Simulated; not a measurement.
# CSiH6, a composed functional: a self-consistent calculation at fixed positions

Program: an electronic-structure code (development build), plane waves with its own PAW datasets. The system is an isolated atom, molecule or cluster in a periodic box.

## Input

Lengths are in Å, energies in eV and positions fractional. Keys for the starting density, mixing and convergence are left out.

```yaml
crystal:
  lattice:
    - [10.771009, 0.0, 0.0]
    - [0.0, 9.644749, 0.0]
    - [0.0, 0.0, 10.711401]
  atoms:
    - { symbol: C, position: [0.418241031, 0.509418311, 0.445724305] }
    - { symbol: Si, position: [0.548597447, 0.485350334, 0.556782297] }
    - { symbol: H, position: [0.382392472, 0.612067516, 0.45433216] }
    - { symbol: H, position: [0.347368706, 0.433794644, 0.460258646] }
    - { symbol: H, position: [0.452830396, 0.495765941, 0.349301783] }
    - { symbol: H, position: [0.652631294, 0.428922839, 0.493957031] }
    - { symbol: H, position: [0.506004456, 0.387932484, 0.650698217] }
    - { symbol: H, position: [0.578768211, 0.610200637, 0.609214712] }
kpoints:
  mp_grid: { grid: [1, 1, 1], shift: [0.0, 0.0, 0.0] }
magnetization:
  spin_polarized: false
scf:
  occupations: { method: fixed }
  lower_state_search: "off"
hamiltonian:
  pseudopotentials: { kind: paw }
  xc: { exchange: { pbe: 0.51, rpw86: 0.49 }, correlation: pbe }
basis:
  ecutwfc: 420
```

## Result

- Free energy: -990.9600 eV per cell, -123.8700 eV per atom (its zero depends on the PAW datasets)
- Valence electrons: 14
- k-points at the start of the run: 1
- Spin: not polarised

Electrons near each atom are the smooth valence density's integral over a sphere (radii in Å: C 1.06, Si 1.40, H 0.66). The spheres may overlap, only waves up to 11 Å⁻¹ are summed, and the values aren't ionic charges.

| Atom | Electrons |
|---|---|
| C 1 | 4.57 |
| Si 2 | 4.41 |
| H 3 | 0.90 |
| H 4 | 0.90 |
| H 5 | 0.85 |
| H 6 | 0.77 |
| H 7 | 0.75 |
| H 8 | 0.80 |

Long-wave Fourier components of the smooth valence density, as its integral over the cell times exp(-iG·r), in electrons:

| h k l | d, Å | Re | Im |
|---|---|---|---|
| 1 0 0 | 10.771 | -11.4 | -1.20 |
| 0 0 1 | 10.711 | -11.7 | 0.08 |
| 0 1 0 | 9.645 | -12.2 | -0.34 |
| 1 0 1 | 7.595 | 7.54 | 0.83 |
| 1 0 -1 | 7.595 | 11.2 | 1.39 |
| 1 1 0 | 7.185 | 10.3 | 1.43 |
| 1 -1 0 | 7.185 | 9.57 | 0.99 |
| 0 1 1 | 7.167 | 10.6 | 0.44 |
| 0 1 -1 | 7.167 | 9.94 | -0.08 |
| 1 1 1 | 5.967 | -7.39 | -1.44 |
| 1 1 -1 | 5.967 | -9.88 | -0.87 |
| 1 -1 1 | 5.967 | -5.90 | -0.87 |
| 1 -1 -1 | 5.967 | -9.82 | -1.22 |
| 2 0 0 | 5.386 | 5.55 | 1.88 |

This state isn't known to be the ground state.
